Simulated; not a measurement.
# PdSr2O3, a composed functional: a self-consistent calculation at fixed positions

Program: an electronic-structure code (development build), plane waves with its own PAW datasets. The cell is strained, with displaced atoms. It was generated, and needn't be a real material.

## Input

Lengths are in Å, energies in eV and positions fractional. Keys for the starting density, mixing and convergence are left out.

```yaml
crystal:
  lattice:
    - [-0.000788, 4.041557, -0.001056]
    - [3.584241, -0.0007, 0.003185]
    - [1.785939, 2.022131, -6.532488]
  atoms:
    - { symbol: Pd, position: [0.496262, 0.989353, 0.001281] }
    - { symbol: Sr, position: [0.157991, 0.637715, 0.70196] }
    - { symbol: Sr, position: [0.839465, 0.334427, 0.302091] }
    - { symbol: O, position: [0.333168, 0.858629, 0.320662] }
    - { symbol: O, position: [0.662992, 0.150247, 0.681899] }
    - { symbol: O, position: [0.993666, 0.015513, 0.005914] }
kpoints:
  mp_grid: { grid: [3, 4, 2], shift: [0, 0, 0] }
magnetization:
  spin_polarized: false
scf:
  occupations: { method: fermi_dirac }
hamiltonian:
  pseudopotentials: { kind: paw }
  xc:
    exchange: pbe
    correlation: pbe
    exx: { coeff: 0.143, omega: 0.109 }
basis:
  ecutwfc: 420
```

## Result

The hybrid ran on the mesh above. Its free energy and density were then corrected to a 5×5×3 mesh, by adding the change that a PBE run showed between the two meshes.

- Free energy: -15772.4675 eV per cell, -2628.7446 eV per atom (its zero depends on the PAW datasets)
- Valence electrons: 56
- k-points at the start of the run: 14
- Spin: not polarised

Electrons near each atom are the smooth valence density's integral over a sphere (radii in Å: Pd 1.40, Sr 1.40, O 0.95). The spheres may overlap, only waves up to 11 Å⁻¹ are summed, and the values aren't ionic charges.

| Atom | Electrons |
|---|---|
| Pd 1 | 17.51 |
| Sr 2 | 8.06 |
| Sr 3 | 8.08 |
| O 4 | 5.63 |
| O 5 | 5.63 |
| O 6 | 5.70 |

Long-wave Fourier components of the smooth valence density, as the integral over the cell of the density times exp(-iG·r), in electrons:

| h k l | d, Å | Re | Im |
|---|---|---|---|
| 0 0 1 | 6.534 | 12.0 | -0.25 |
| 1 0 1 | 3.862 | -6.71 | -0.26 |
| 1 0 0 | 3.861 | -7.26 | -0.12 |
| 0 1 0 | 3.458 | 17.3 | -0.35 |
| 0 1 1 | 3.455 | 15.6 | -0.56 |
| 0 0 2 | 3.267 | 2.56 | -0.23 |
| 1 0 2 | 2.963 | -6.61 | -0.13 |
| 1 0 -1 | 2.962 | -6.88 | -0.01 |
| 0 1 -1 | 2.770 | 14.6 | 1.52 |
| 0 1 2 | 2.765 | 14.3 | 0.69 |
| 1 -1 0 | 2.682 | -22.6 | 1.35 |
| 1 1 1 | 2.681 | -22.6 | -1.74 |
| 1 -1 1 | 2.483 | -1.44 | 0.81 |
| 1 1 0 | 2.481 | -0.14 | -0.91 |

This state isn't known to be the ground state.
